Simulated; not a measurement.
# NaIrO3, r2SCANh: a self-consistent calculation at fixed positions

Program: an electronic-structure code (development build), plane waves with its own PAW datasets. The cell is a known structure type with other elements put in, then strained and with its atoms displaced. It was generated, and needn't be a real material.

## Input

Lengths are in Å, energies in eV and positions fractional. Keys for the starting density, mixing and convergence are left out.

```yaml
crystal:
  lattice:
    - [3.786255, -0.025782, 0.00333]
    - [-0.025782, 3.796249, -0.046481]
    - [0.00333, -0.046481, 3.662698]
  atoms:
    - { symbol: Na, position: [0.4665, 0.503528, 0.53449] }
    - { symbol: Ir, position: [0.012515, 0.037731, 0.971919] }
    - { symbol: O, position: [0.96263, 0.491026, 0.923249] }
    - { symbol: O, position: [0.463392, 0.973558, 0.948469] }
    - { symbol: O, position: [0.043083, 0.016417, 0.481741] }
kpoints:
  mp_grid: { grid: [3, 3, 3], shift: [0, 0, 0] }
magnetization:
  spin_polarized: false
scf:
  occupations: { method: fermi_dirac }
hamiltonian:
  pseudopotentials: { kind: paw }
  xc: r2scanh
basis:
  ecutwfc: 500
```

## Result

The hybrid ran on the mesh above. Its free energy and density were then corrected to a 5×5×5 mesh, by adding the change that an r2SCAN run showed between the two meshes.

- Free energy: -15136.2217 eV per cell, -3027.2443 eV per atom (its zero depends on the PAW datasets)
- Valence electrons: 44
- k-points at the start of the run: 14
- Spin: not polarised

Electrons near each atom are the smooth valence density's integral over a sphere (radii in Å: Na 1.40, Ir 1.40, O 0.95). The spheres may overlap, only waves up to 11 Å⁻¹ are summed, and the values aren't ionic charges.

| Atom | Electrons |
|---|---|
| Na 1 | 8.42 |
| Ir 2 | 17.70 |
| O 3 | 5.92 |
| O 4 | 5.94 |
| O 5 | 5.96 |

Long-wave Fourier components of the smooth valence density, as its integral over the cell times exp(-iG·r), in electrons:

| h k l | d, Å | Re | Im |
|---|---|---|---|
| 0 1 0 | 3.795 | 9.03 | -2.52 |
| 1 0 0 | 3.786 | 9.35 | -3.74 |
| 0 0 1 | 3.662 | 8.38 | 6.90 |
| 1 -1 0 | 2.699 | 10.6 | 1.16 |
| 0 1 -1 | 2.669 | 10.4 | -0.26 |
| 1 1 0 | 2.662 | 10.3 | -5.81 |
| 1 0 1 | 2.634 | 10.2 | 1.91 |
| 1 0 -1 | 2.630 | 10.0 | 1.43 |
| 0 1 1 | 2.603 | 10.4 | -2.28 |
| 1 -1 1 | 2.192 | -8.64 | -1.10 |
| 1 1 -1 | 2.170 | -9.10 | -3.40 |
| 1 -1 -1 | 2.153 | -8.19 | 0.25 |
| 1 1 1 | 2.137 | -7.34 | -4.41 |
| 0 2 0 | 1.897 | 17.9 | -1.92 |

This state isn't known to be the ground state.
